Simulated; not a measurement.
# F6CaPb, PBE: a self-consistent calculation at fixed positions

Program: an electronic-structure code (development build), plane waves with its own PAW datasets. The cell is disordered. It was generated, and needn't be a real material.

## Input

Lengths are in Å, energies in eV and positions fractional. Keys for the starting density, mixing and convergence are left out.

```yaml
crystal:
  lattice:
    - [4.516477, 0.207762, -0.99012]
    - [1.038548, 5.851072, -0.74254]
    - [0.399455, 1.319893, 6.341712]
  atoms:
    - { symbol: F, position: [0.321854, 0.352398, 0.735548] }
    - { symbol: F, position: [0.98714, 0.917828, 0.202301] }
    - { symbol: F, position: [0.427912, 0.001971, 0.410376] }
    - { symbol: F, position: [0.780372, 0.703808, 0.385853] }
    - { symbol: F, position: [0.655571, 0.327934, 0.402263] }
    - { symbol: F, position: [0.272101, 0.595568, 0.461837] }
    - { symbol: Ca, position: [0.392308, 0.832975, 0.861911] }
    - { symbol: Pb, position: [0.075205, 0.370855, 0.117937] }
kpoints:
  mp_grid: { grid: [4, 3, 3], shift: [0.5, 0.0, 0.5] }
magnetization:
  spin_polarized: false
scf:
  occupations: { method: fermi_dirac }
  lower_state_search: "off"
hamiltonian:
  pseudopotentials: { kind: paw }
  xc: pbe
basis:
  ecutwfc: 420
```

## Result

- Free energy: -18564.7612 eV per cell, -2320.5952 eV per atom (its zero depends on the PAW datasets)
- Energy extrapolated to zero smearing: -18564.6209 eV per cell
- Valence electrons: 66
- k-points at the start of the run: 18
- Spin: not polarised

Electrons near each atom are the smooth valence density's integral over a sphere (radii in Å: F 0.96, Ca 1.40, Pb 1.40). The spheres may overlap, only waves up to 11 Å⁻¹ are summed, and the values aren't ionic charges.

| Atom | Electrons |
|---|---|
| F 1 | 6.54 |
| F 2 | 6.52 |
| F 3 | 6.48 |
| F 4 | 6.42 |
| F 5 | 6.46 |
| F 6 | 6.44 |
| Ca 7 | 8.06 |
| Pb 8 | 11.60 |

Long-wave Fourier components of the smooth valence density, as its integral over the cell times exp(-iG·r), in electrons:

| h k l | d, Å | Re | Im |
|---|---|---|---|
| 0 0 1 | 6.374 | -7.82 | -14.9 |
| 0 1 0 | 5.768 | -5.84 | 0.57 |
| 0 1 1 | 4.575 | 2.90 | -4.59 |
| 1 0 0 | 4.431 | -1.97 | -11.7 |
| 1 1 0 | 4.049 | -6.93 | 1.26 |
| 0 1 -1 | 4.030 | 2.12 | -1.82 |
| 1 0 -1 | 3.960 | 1.87 | 8.01 |
| 1 1 -1 | 3.520 | -3.66 | -8.55 |
| 1 0 1 | 3.384 | 21.3 | -17.7 |
| 1 1 1 | 3.324 | -2.89 | -6.39 |
| 0 0 2 | 3.187 | -0.35 | 12.0 |
| 1 -1 0 | 3.147 | -2.26 | 3.18 |
| 1 -1 -1 | 3.058 | 5.68 | 9.54 |
| 0 1 2 | 2.952 | -15.2 | 7.09 |

This state isn't known to be the ground state.
